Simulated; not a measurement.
# C2H6Li4, r2SCAN: a self-consistent calculation at fixed positions

Program: an electronic-structure code (development build), plane waves with its own PAW datasets. The cell is a known structure type with other elements put in, then strained and with its atoms displaced. It was generated, and needn't be a real material.

## Input

Lengths are in Å, energies in eV and positions fractional. Keys for the starting density, mixing and convergence are left out.

```yaml
crystal:
  lattice:
    - [2.187007, 3.68026, -0.119636]
    - [-2.155901, 3.662301, -0.143227]
    - [0.02713, -0.174531, 5.200448]
  atoms:
    - { symbol: C, position: [0.996361, 0.999961, 0.246808] }
    - { symbol: C, position: [0.00261, 0.004348, 0.750243] }
    - { symbol: H, position: [0.308055, 0.707679, 0.25099] }
    - { symbol: H, position: [0.290288, 0.003596, 0.752627] }
    - { symbol: H, position: [0.995308, 0.311241, 0.257882] }
    - { symbol: H, position: [0.696292, 0.281737, 0.754323] }
    - { symbol: H, position: [0.706408, 0.997059, 0.252181] }
    - { symbol: H, position: [0.996235, 0.701682, 0.75588] }
    - { symbol: Li, position: [0.336078, 0.314739, 0.006097] }
    - { symbol: Li, position: [0.664964, 0.677318, 0.490224] }
    - { symbol: Li, position: [0.645767, 0.678583, 0.991724] }
    - { symbol: Li, position: [0.337322, 0.333726, 0.507273] }
kpoints:
  mp_grid: { grid: [5, 5, 4], shift: [0.0, 0.0, 0.0] }
magnetization:
  spin_polarized: false
scf:
  occupations: { method: tetrahedron }
  lower_state_search: "off"
hamiltonian:
  pseudopotentials: { kind: paw }
  xc: r2scan
basis:
  ecutwfc: 500
```

## Result

- Free energy: -1411.7302 eV per cell, -117.6442 eV per atom (its zero depends on the PAW datasets)
- Valence electrons: 26
- k-points at the start of the run: 51
- Spin: not polarised

Electrons near each atom are the smooth valence density's integral over a sphere (radii in Å: C 1.06, H 0.66, Li 1.40). The spheres may overlap, only waves up to 11 Å⁻¹ are summed, and the values aren't ionic charges.

| Atom | Electrons |
|---|---|
| C 1 | 3.71 |
| C 2 | 3.77 |
| H 3 | 0.72 |
| H 4 | 0.77 |
| H 5 | 0.71 |
| H 6 | 0.74 |
| H 7 | 0.76 |
| H 8 | 0.72 |
| Li 9 | 2.96 |
| Li 10 | 2.96 |
| Li 11 | 2.95 |
| Li 12 | 2.95 |

Long-wave Fourier components of the smooth valence density, as its integral over the cell times exp(-iG·r), in electrons:

| h k l | d, Å | Re | Im |
|---|---|---|---|
| 0 0 1 | 5.191 | 0.09 | -0.02 |
| 1 0 0 | 3.751 | 1.75 | -0.06 |
| 0 1 0 | 3.721 | 2.57 | -0.04 |
| 1 1 0 | 3.665 | 1.90 | -0.10 |
| 1 1 -1 | 3.097 | 0.08 | -0.23 |
| 0 1 -1 | 3.091 | 0.08 | -0.18 |
| 1 0 -1 | 3.078 | -0.30 | -0.16 |
| 1 0 1 | 3.003 | 0.02 | -0.10 |
| 0 1 1 | 2.962 | 0.43 | 0.05 |
| 1 1 1 | 2.901 | 0.02 | -0.15 |
| 0 0 2 | 2.595 | -0.57 | 0.21 |
| 1 1 -2 | 2.191 | -6.74 | 0.06 |
| 0 1 -2 | 2.175 | -5.23 | 0.15 |
| 1 -1 0 | 2.171 | 7.73 | 0.26 |

This state isn't known to be the ground state.
